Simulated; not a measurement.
# Sb4O8, a composed functional: a self-consistent calculation at fixed positions

Program: an electronic-structure code (development build), plane waves with its own PAW datasets. The cell is a slab in vacuum. It was generated, and needn't be a real material.

## Input

Lengths are in Å, energies in eV and positions fractional. Keys for the starting density, mixing and convergence are left out.

```yaml
crystal:
  lattice:
    - [5.454714, 0.0, 0.0]
    - [0.004111, 4.926046, 0.0]
    - [0.0, 0.0, 21.71380975]
  atoms:
    - { symbol: Sb, position: [0.24481, 0.098306, 0.57897954] }
    - { symbol: Sb, position: [0.738449, 0.605253, 0.58255169] }
    - { symbol: Sb, position: [0.832319, 0.177377, 0.4445941] }
    - { symbol: Sb, position: [0.320841, 0.572016, 0.44844944] }
    - { symbol: O, position: [0.528217, 0.893857, 0.54784586] }
    - { symbol: O, position: [0.444458, 0.386406, 0.60815548] }
    - { symbol: O, position: [0.946223, 0.291509, 0.60854405] }
    - { symbol: O, position: [0.012689, 0.779018, 0.54698079] }
    - { symbol: O, position: [0.169093, 0.239724, 0.49850487] }
    - { symbol: O, position: [0.485204, 0.255985, 0.39145595] }
    - { symbol: O, position: [0.973496, 0.437819, 0.39235982] }
    - { symbol: O, position: [0.695697, 0.444588, 0.49441289] }
kpoints:
  mp_grid: { grid: [4, 4, 1], shift: [0.0, 0.5, 0.0] }
magnetization:
  spin_polarized: false
scf:
  occupations: { method: cold, width: 0.2386 }
  lower_state_search: "off"
hamiltonian:
  pseudopotentials: { kind: paw }
  xc: { exchange: { slater: 0.73, b88: 0.27 }, correlation: lyp }
efield:
  axis: 3
  dipole_correction: true
  amplitude: -0.018
basis:
  ecutwfc: 420
```

## Result

- Free energy: -29761.6935 eV per cell, -2480.1411 eV per atom (its zero depends on the PAW datasets)
- Energy extrapolated to zero smearing: -29761.6896 eV per cell
- Valence electrons: 108
- k-points at the start of the run: 8
- Spin: not polarised

Electrons near each atom are the smooth valence density's integral over a sphere (radii in Å: Sb 1.40, O 0.95). The spheres may overlap, only waves up to 11 Å⁻¹ are summed, and the values aren't ionic charges.

| Atom | Electrons |
|---|---|
| Sb 1 | 13.81 |
| Sb 2 | 13.73 |
| Sb 3 | 13.62 |
| Sb 4 | 12.87 |
| O 5 | 5.69 |
| O 6 | 5.70 |
| O 7 | 5.66 |
| O 8 | 5.67 |
| O 9 | 5.74 |
| O 10 | 5.43 |
| O 11 | 5.58 |
| O 12 | 5.78 |

Long-wave Fourier components of the smooth valence density, as its integral over the cell times exp(-iG·r), in electrons:

| h k l | d, Å | Re | Im |
|---|---|---|---|
| 0 0 1 | 21.714 | -95.6 | 7.80 |
| 0 0 2 | 10.857 | 63.4 | -12.5 |
| 0 0 3 | 7.238 | -23.5 | 12.3 |
| 1 0 0 | 5.455 | 1.22 | 0.89 |
| 0 0 4 | 5.428 | -10.4 | -7.39 |
| 1 0 1 | 5.290 | -1.05 | -1.08 |
| 1 0 -1 | 5.290 | -1.36 | -0.10 |
| 0 1 0 | 4.926 | -15.4 | -20.1 |
| 1 0 2 | 4.874 | 0.84 | 0.71 |
| 1 0 -2 | 4.874 | 1.47 | -1.07 |
| 0 1 1 | 4.804 | 8.80 | 19.3 |
| 0 1 -1 | 4.804 | 16.8 | 13.4 |
| 0 1 2 | 4.486 | 1.34 | -12.9 |
| 0 1 -2 | 4.486 | -13.9 | -1.28 |

This state isn't known to be the ground state.
